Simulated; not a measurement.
# Ge2Na2Ti2O, r2SCAN: a self-consistent calculation at fixed positions

Program: an electronic-structure code (development build), plane waves with its own PAW datasets. The cell is a known structure type with other elements put in, at an estimated volume. It was generated, and needn't be a real material.

## Input

Lengths are in Å, energies in eV and positions fractional. Keys for the starting density, mixing and convergence are left out.

```yaml
crystal:
  lattice:
    - [0.0, 3.923013, 0.0]
    - [3.923013, 0.0, 0.0]
    - [1.961506, 1.961506, -7.821239]
  atoms:
    - { symbol: Ge, position: [0.12149, 0.12149, 0.75702] }
    - { symbol: Ge, position: [0.87851, 0.87851, 0.24298] }
    - { symbol: Na, position: [0.3188, 0.3188, 0.3624] }
    - { symbol: Na, position: [0.6812, 0.6812, 0.6376] }
    - { symbol: Ti, position: [0.5, 0.0, 0.0] }
    - { symbol: Ti, position: [0.0, 0.5, 0.0] }
    - { symbol: O, position: [0.5, 0.5, 0.0] }
kpoints:
  mp_grid: { grid: [5, 5, 3], shift: [0.0, 0.0, 0.5] }
magnetization:
  spin_polarized: false
scf:
  occupations: { method: fermi_dirac }
  lower_state_search: "off"
hamiltonian:
  pseudopotentials: { kind: paw }
  xc: r2scan
total_charge: 1
basis:
  ecutwfc: 500
```

## Result

- Free energy: -17173.7144 eV per cell, -2453.3878 eV per atom (its zero depends on the PAW datasets)
- Energy extrapolated to zero smearing: -17173.6715 eV per cell
- Valence electrons: 75
- k-points at the start of the run: 24
- Spin: not polarised

Electrons near each atom are the smooth valence density's integral over a sphere (radii in Å: Ge 1.40, Na 1.40, Ti 1.40, O 0.95). The spheres may overlap, only waves up to 11 Å⁻¹ are summed, and the values aren't ionic charges.

| Atom | Electrons |
|---|---|
| Ge 1 | 12.91 |
| Ge 2 | 12.91 |
| Na 3 | 8.30 |
| Na 4 | 8.30 |
| Ti 5 | 11.28 |
| Ti 6 | 11.28 |
| O 7 | 5.85 |

Long-wave Fourier components of the smooth valence density, as its integral over the cell times exp(-iG·r), in electrons:

| h k l | d, Å | Re | Im |
|---|---|---|---|
| 0 0 1 | 7.821 | 17.8 | 0.00 |
| 0 0 2 | 3.911 | -2.17 | 0.00 |
| 0 1 0 | 3.805 | 4.82 | 0.00 |
| 0 1 1 | 3.805 | 4.82 | 0.00 |
| 1 0 0 | 3.805 | 4.82 | 0.00 |
| 1 0 1 | 3.805 | 4.82 | 0.00 |
| 0 1 2 | 3.135 | -4.49 | 0.00 |
| 0 1 -1 | 3.135 | -4.49 | 0.00 |
| 1 0 2 | 3.135 | -4.49 | 0.00 |
| 1 0 -1 | 3.135 | -4.49 | 0.00 |
| 1 1 1 | 2.774 | 22.0 | 0.00 |
| 1 -1 0 | 2.774 | 22.0 | 0.00 |
| 1 -1 1 | 2.614 | -16.1 | 0.00 |
| 1 -1 -1 | 2.614 | -16.1 | 0.00 |

This state isn't known to be the ground state.
